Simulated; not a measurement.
# CsF6Nb, r2SCAN: a self-consistent calculation at fixed positions

Program: an electronic-structure code (development build), plane waves with its own PAW datasets. The cell matches entry 1535197 of the Crystallography Open Database, at 1.040 times its volume per atom.

## Input

Lengths are in Å, energies in eV and positions fractional. Keys for the starting density, mixing and convergence are left out.

```yaml
crystal:
  lattice:
    - [3.984479, 2.300441, 2.756281]
    - [-3.984479, 2.300441, 2.756281]
    - [0.0, -4.600883, 2.756281]
  atoms:
    - { symbol: Cs, position: [0.0, 0.0, 0.0] }
    - { symbol: F, position: [0.208, 0.5809, 0.3068] }
    - { symbol: F, position: [0.3068, 0.208, 0.5809] }
    - { symbol: F, position: [0.5809, 0.3068, 0.208] }
    - { symbol: F, position: [0.792, 0.4191, 0.6932] }
    - { symbol: F, position: [0.6932, 0.792, 0.4191] }
    - { symbol: F, position: [0.4191, 0.6932, 0.792] }
    - { symbol: Nb, position: [0.5, 0.5, 0.5] }
kpoints:
  mp_grid: { grid: [4, 4, 4], shift: [0.5, 0.5, 0.5] }
magnetization:
  spin_polarized: false
scf:
  occupations: { method: fermi_dirac, width: 0.1043 }
  lower_state_search: "off"
hamiltonian:
  pseudopotentials: { kind: paw }
  xc: r2scan
basis:
  ecutwfc: 500
```

## Result

- Free energy: -15118.0966 eV per cell, -1889.7621 eV per atom (its zero depends on the PAW datasets)
- Energy extrapolated to zero smearing: -15118.0966 eV per cell
- Valence electrons: 64
- k-points at the start of the run: 12
- Spin: not polarised

Electrons near each atom are the smooth valence density's integral over a sphere (radii in Å: Cs 1.40, F 0.96, Nb 1.40). The spheres may overlap, only waves up to 11 Å⁻¹ are summed, and the values aren't ionic charges.

| Atom | Electrons |
|---|---|
| Cs 1 | 6.67 |
| F 2 | 6.76 |
| F 3 | 6.76 |
| F 4 | 6.76 |
| F 5 | 6.76 |
| F 6 | 6.76 |
| F 7 | 6.76 |
| Nb 8 | 12.33 |

Long-wave Fourier components of the smooth valence density, as its integral over the cell times exp(-iG·r), in electrons:

| h k l | d, Å | Re | Im |
|---|---|---|---|
| 0 1 0 | 5.298 | -16.3 | 0.00 |
| 0 0 1 | 5.298 | -16.3 | 0.00 |
| 1 0 0 | 5.298 | -16.3 | 0.00 |
| 0 1 -1 | 3.985 | 12.5 | 0.00 |
| 1 0 -1 | 3.985 | 12.5 | 0.00 |
| 1 -1 0 | 3.985 | 12.5 | 0.00 |
| 0 1 1 | 3.547 | 11.7 | 0.00 |
| 1 0 1 | 3.547 | 11.7 | 0.00 |
| 1 1 0 | 3.547 | 11.7 | 0.00 |
| 1 -1 1 | 3.184 | -9.26 | 0.00 |
| 1 -1 -1 | 3.184 | -9.26 | 0.00 |
| 1 1 -1 | 3.184 | -9.26 | 0.00 |
| 1 1 1 | 2.756 | 22.4 | 0.00 |
| 0 2 0 | 2.649 | -3.24 | 0.00 |

This state isn't known to be the ground state.
